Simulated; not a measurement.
# Rh2V2, a composed functional: a self-consistent calculation at fixed positions

Program: an electronic-structure code (development build), plane waves with its own PAW datasets. The cell is strained, with displaced atoms. It was generated, and needn't be a real material.

## Input

Lengths are in Å, energies in eV and positions fractional. Keys for the starting density, mixing and convergence are left out.

```yaml
crystal:
  lattice:
    - [2.852493, 0.005776, -3.578886]
    - [-0.029497, 2.864603, -0.026972]
    - [2.893488, -0.064769, 3.610234]
  atoms:
    - { symbol: Rh, position: [0.018592, 0.003632, 0.003086] }
    - { symbol: Rh, position: [0.52162, 0.053599, 0.527427] }
    - { symbol: V, position: [0.988093, 0.476086, 0.50826] }
    - { symbol: V, position: [0.514356, 0.462238, 0.04495] }
kpoints:
  mp_grid: { grid: [4, 6, 4], shift: [0.5, 0.5, 0.0] }
magnetization:
  spin_polarized: false
scf:
  occupations: { method: gaussian, width: 0.0112 }
  lower_state_search: "off"
hamiltonian:
  pseudopotentials: { kind: paw }
  xc: { exchange: r2scan, correlation: pbesol }
basis:
  ecutwfc: 500
```

## Result

- Free energy: -18688.4313 eV per cell, -4672.1078 eV per atom (its zero depends on the PAW datasets)
- Energy extrapolated to zero smearing: -18688.4310 eV per cell
- Valence electrons: 60
- k-points at the start of the run: 48
- Spin: not polarised

Electrons near each atom are the smooth valence density's integral over a sphere (radii in Å: Rh 1.40, V 1.40). The spheres may overlap, only waves up to 11 Å⁻¹ are summed, and the values aren't ionic charges.

| Atom | Electrons |
|---|---|
| Rh 1 | 16.39 |
| Rh 2 | 16.42 |
| V 3 | 12.21 |
| V 4 | 12.20 |

Long-wave Fourier components of the smooth valence density, as the integral over the cell of the density times exp(-iG·r), in electrons:

| h k l | d, Å | Re | Im |
|---|---|---|---|
| 0 0 1 | 4.512 | -0.19 | -0.29 |
| 1 0 0 | 4.464 | 0.05 | 1.99 |
| 1 0 -1 | 3.594 | 5.93 | -3.75 |
| 1 0 1 | 2.872 | 4.61 | -1.82 |
| 0 1 0 | 2.864 | 4.35 | -6.78 |
| 0 1 -1 | 2.449 | 0.91 | -0.65 |
| 1 -1 0 | 2.415 | -0.22 | -4.25 |
| 1 1 0 | 2.406 | 0.96 | 2.19 |
| 0 1 1 | 2.388 | 1.05 | 4.77 |
| 1 1 -1 | 2.261 | 27.5 | 1.17 |
| 0 0 2 | 2.256 | 27.1 | -7.08 |
| 2 0 0 | 2.232 | 27.6 | -4.07 |
| 1 0 -2 | 2.220 | 0.74 | -3.95 |
| 1 -1 -1 | 2.219 | 27.5 | 1.80 |

This state isn't known to be the ground state.
